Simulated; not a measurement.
# CrF6K2Na, r2SCAN +U: a self-consistent calculation at fixed positions

Program: an electronic-structure code (development build), plane waves with its own PAW datasets. The cell is a slab in vacuum. It was generated, and needn't be a real material.

## Input

Lengths are in Å, energies in eV and positions fractional. Keys for the starting density, mixing and convergence are left out.

```yaml
crystal:
  lattice:
    - [5.958109, 0.0, 0.0]
    - [3.049636, -5.167146, 0.0]
    - [0.0, 0.0, 14.525147]
  atoms:
    - { symbol: Cr, position: [0.185877, 0.223734, 0.20049], spin: 3.0 }
    - { symbol: F, position: [0.52012, 0.059164, 0.271611] }
    - { symbol: F, position: [0.047292, 0.510448, 0.270457] }
    - { symbol: F, position: [0.884473, 0.377767, 0.131512] }
    - { symbol: F, position: [0.363919, 0.911147, 0.125919] }
    - { symbol: F, position: [0.341911, 0.367679, 0.124238] }
    - { symbol: F, position: [0.039509, 0.055043, 0.270207] }
    - { symbol: K, position: [0.538176, 0.530654, 0.276517] }
    - { symbol: K, position: [0.866963, 0.87039, 0.113827] }
    - { symbol: Na, position: [0.535196, 0.52509, 0.033467] }
kpoints:
  mp_grid: { grid: [4, 4, 1], shift: [0.5, 0.0, 0.0] }
magnetization:
  spin_polarized: true
scf:
  occupations: { method: gaussian, width: 0.017 }
  lower_state_search: "off"
hamiltonian:
  pseudopotentials: { kind: paw }
  xc: r2scan
  hubbard:
    projectors: all-electron-ortho-atomic
    sites: [{ species: Cr, l: d, u_eff: 1.6 }]
basis:
  ecutwfc: 500
```

## Result

- Free energy: -12824.9433 eV per cell, -1282.4943 eV per atom (its zero depends on the PAW datasets)
- Energy extrapolated to zero smearing: -12824.9433 eV per cell
- Valence electrons: 83
- k-points at the start of the run: 8
- Spin: collinear
- Total spin moment of the cell: about 3.0 μB

Electrons near each atom are the smooth valence density's integral over a sphere (radii in Å: Cr 1.40, F 0.96, K 1.40, Na 1.40). The spheres may overlap, only waves up to 11 Å⁻¹ are summed, and the values aren't ionic charges. The spin moments are the program's own, from other spheres that don't overlap.

| Atom | Electrons | Spin moment, μB |
|---|---|---|
| Cr 1 | 14.47 | 2.29 |
| F 2 | 6.71 | 0.00 |
| F 3 | 6.77 | 0.03 |
| F 4 | 6.79 | 0.02 |
| F 5 | 6.75 | 0.01 |
| F 6 | 6.77 | 0.01 |
| F 7 | 6.73 | 0.01 |
| K 8 | 7.80 | 0.00 |
| K 9 | 7.79 | 0.00 |
| Na 10 | 8.22 | 0.00 |

Eigenvalues of the Hubbard occupation matrices (spin up; spin down):

- Cr 1 3d: 0.24 0.25 0.97 0.97 0.97; 0.09 0.09 0.10 0.19 0.20

Long-wave Fourier components of the smooth valence density, as its integral over the cell times exp(-iG·r), in electrons:

| h k l | d, Å | Re | Im |
|---|---|---|---|
| 0 0 1 | 14.525 | 29.4 | -65.2 |
| 0 0 2 | 7.263 | -29.8 | -31.3 |
| 1 1 0 | 5.192 | -6.68 | -9.98 |
| 0 1 0 | 5.167 | -5.44 | -14.1 |
| 1 0 0 | 5.131 | -1.90 | -11.1 |
| 1 1 1 | 4.889 | -6.76 | 6.73 |
| 1 1 -1 | 4.889 | 9.11 | -14.4 |
| 0 1 1 | 4.868 | -19.7 | -2.09 |
| 0 1 -1 | 4.868 | 8.93 | -2.51 |
| 0 0 3 | 4.842 | -10.3 | 7.16 |
| 1 0 1 | 4.838 | -15.9 | -5.40 |
| 1 0 -1 | 4.838 | 7.15 | 1.02 |
| 1 1 2 | 4.224 | 9.77 | 10.8 |
| 1 1 -2 | 4.224 | 18.4 | -1.60 |

This state isn't known to be the ground state.
